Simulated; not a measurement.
# N2Ti2Br2, HSE06: a self-consistent calculation at fixed positions

Program: an electronic-structure code (development build), plane waves with its own PAW datasets. The cell is a known structure type with other elements put in, then strained and with its atoms displaced. It was generated, and needn't be a real material.

## Input

Lengths are in Å, energies in eV and positions fractional. Keys for the starting density, mixing and convergence are left out.

```yaml
crystal:
  lattice:
    - [3.693294, -0.024422, 0.082141]
    - [-0.021782, 3.269975, -0.01126]
    - [0.186646, -0.028687, 8.497286]
  atoms:
    - { symbol: "N", position: [0.018432, 0.002599, 0.975817] }
    - { symbol: "N", position: [0.502283, 0.523114, 0.02514] }
    - { symbol: Ti, position: [0.987599, 0.498814, 0.081273], spin: 1.0 }
    - { symbol: Ti, position: [0.52119, 0.027013, 0.920389], spin: 1.0 }
    - { symbol: Br, position: [0.006919, 0.037732, 0.30551] }
    - { symbol: Br, position: [0.510675, 0.503166, 0.69042] }
kpoints:
  mp_grid: { grid: [3, 3, 1], shift: [0, 0, 0] }
magnetization:
  spin_polarized: true
scf:
  occupations: { method: fermi_dirac, width: 0.0332 }
hamiltonian:
  pseudopotentials: { kind: paw }
  xc: hse06
basis:
  ecutwfc: 420
```

## Result

The hybrid ran on the mesh above. Its free energy and density were then corrected to a 5×6×2 mesh, by adding the change that a PBE run showed between the two meshes.

- Free energy: -11343.6723 eV per cell, -1890.6120 eV per atom (its zero depends on the PAW datasets)
- Valence electrons: 48
- k-points at the start of the run: 5
- Spin: collinear, with every site's spin moment under 0.01 μB

Electrons near each atom are the smooth valence density's integral over a sphere (radii in Å: N 1.02, Ti 1.40, Br 1.40). The spheres may overlap, only waves up to 11 Å⁻¹ are summed, and the values aren't ionic charges.

| Atom | Electrons |
|---|---|
| N 1 | 5.33 |
| N 2 | 5.33 |
| Ti 3 | 12.37 |
| Ti 4 | 12.35 |
| Br 5 | 6.21 |
| Br 6 | 6.19 |

Long-wave Fourier components of the smooth valence density, as the integral over the cell of the density times exp(-iG·r), in electrons:

| h k l | d, Å | Re | Im |
|---|---|---|---|
| 0 0 1 | 8.491 | 24.3 | -0.18 |
| 0 0 2 | 4.245 | 10.8 | -0.33 |
| 1 0 0 | 3.690 | 0.04 | 1.43 |
| 1 0 1 | 3.441 | -0.43 | -12.0 |
| 1 0 -1 | 3.331 | 0.53 | 13.7 |
| 0 1 0 | 3.270 | -0.17 | -1.63 |
| 0 1 -1 | 3.058 | 0.15 | -3.02 |
| 0 1 1 | 3.045 | 0.01 | 2.08 |
| 1 0 2 | 2.848 | -0.20 | -5.85 |
| 0 0 3 | 2.830 | 11.3 | 0.10 |
| 1 0 -2 | 2.726 | -0.18 | 6.71 |
| 0 1 -2 | 2.599 | -1.27 | -15.1 |
| 0 1 2 | 2.583 | 1.42 | 15.2 |
| 1 -1 0 | 2.463 | -2.66 | -0.29 |

This state isn't known to be the ground state. A hybrid can settle in a wrong state on a partly filled d or f shell, so these values are doubtful.
